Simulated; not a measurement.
# C2O2N4H8, r2SCAN: a self-consistent calculation at fixed positions

Program: an electronic-structure code (development build), plane waves with its own PAW datasets. The cell matches entry 2019369 of the Crystallography Open Database, at 1.031 times its volume per atom.

## Input

Lengths are in Å, energies in eV and positions fractional. Keys for the starting density, mixing and convergence are left out.

```yaml
crystal:
  lattice:
    - [5.634776, 0.0, 0.0]
    - [0.0, 5.634776, 0.0]
    - [0.0, 0.0, 4.733697]
  atoms:
    - { symbol: C, position: [0.0, 0.5, 0.32821] }
    - { symbol: C, position: [0.5, 0.0, 0.67179] }
    - { symbol: O, position: [0.0, 0.5, 0.59634] }
    - { symbol: O, position: [0.5, 0.0, 0.40366] }
    - { symbol: "N", position: [0.14468, 0.64468, 0.17901] }
    - { symbol: "N", position: [0.64468, 0.85532, 0.82099] }
    - { symbol: "N", position: [0.85532, 0.35532, 0.17901] }
    - { symbol: "N", position: [0.35532, 0.14468, 0.82099] }
    - { symbol: H, position: [0.2557, 0.7557, 0.2841] }
    - { symbol: H, position: [0.7557, 0.7443, 0.7159] }
    - { symbol: H, position: [0.7443, 0.2443, 0.2841] }
    - { symbol: H, position: [0.2443, 0.2557, 0.7159] }
    - { symbol: H, position: [0.1431, 0.6431, 0.9652] }
    - { symbol: H, position: [0.6431, 0.8569, 0.0348] }
    - { symbol: H, position: [0.8569, 0.3569, 0.9652] }
    - { symbol: H, position: [0.3569, 0.1431, 0.0348] }
kpoints:
  mp_grid: { grid: [3, 3, 4], shift: [0.0, 0.0, 0.0] }
magnetization:
  spin_polarized: false
scf:
  occupations: { method: fermi_dirac }
  lower_state_search: "off"
hamiltonian:
  pseudopotentials: { kind: paw }
  xc: r2scan
basis:
  ecutwfc: 500
```

## Result

- Free energy: -3310.8412 eV per cell, -206.9276 eV per atom (its zero depends on the PAW datasets)
- Energy extrapolated to zero smearing: -3310.8412 eV per cell
- Valence electrons: 48
- k-points at the start of the run: 9
- Spin: not polarised

Electrons near each atom are the smooth valence density's integral over a sphere (radii in Å: C 1.06, O 0.95, N 1.02, H 0.66). The spheres may overlap, only waves up to 11 Å⁻¹ are summed, and the values aren't ionic charges.

| Atom | Electrons |
|---|---|
| C 1 | 5.51 |
| C 2 | 5.51 |
| O 3 | 5.98 |
| O 4 | 5.98 |
| N 5 | 5.64 |
| N 6 | 5.64 |
| N 7 | 5.64 |
| N 8 | 5.64 |
| H 9 | 0.94 |
| H 10 | 0.94 |
| H 11 | 0.94 |
| H 12 | 0.94 |
| H 13 | 0.95 |
| H 14 | 0.95 |
| H 15 | 0.95 |
| H 16 | 0.95 |

Long-wave Fourier components of the smooth valence density, as its integral over the cell times exp(-iG·r), in electrons:

| h k l | d, Å | Re | Im |
|---|---|---|---|
| 0 0 1 | 4.734 | -1.88 | 0.00 |
| 1 1 0 | 3.984 | -22.7 | 0.00 |
| 1 -1 0 | 3.984 | -22.7 | 0.00 |
| 0 1 1 | 3.624 | 0.00 | 6.94 |
| 0 1 -1 | 3.624 | 0.00 | -6.94 |
| 1 0 1 | 3.624 | 0.00 | -6.94 |
| 1 0 -1 | 3.624 | 0.00 | 6.94 |
| 1 1 1 | 3.048 | 6.40 | -9.78 |
| 1 1 -1 | 3.048 | 6.40 | 9.78 |
| 1 -1 1 | 3.048 | 6.40 | 9.78 |
| 1 -1 -1 | 3.048 | 6.40 | -9.78 |
| 0 2 0 | 2.817 | 6.76 | 0.00 |
| 2 0 0 | 2.817 | 6.76 | 0.00 |
| 1 2 0 | 2.520 | -10.5 | 0.00 |

This state isn't known to be the ground state.
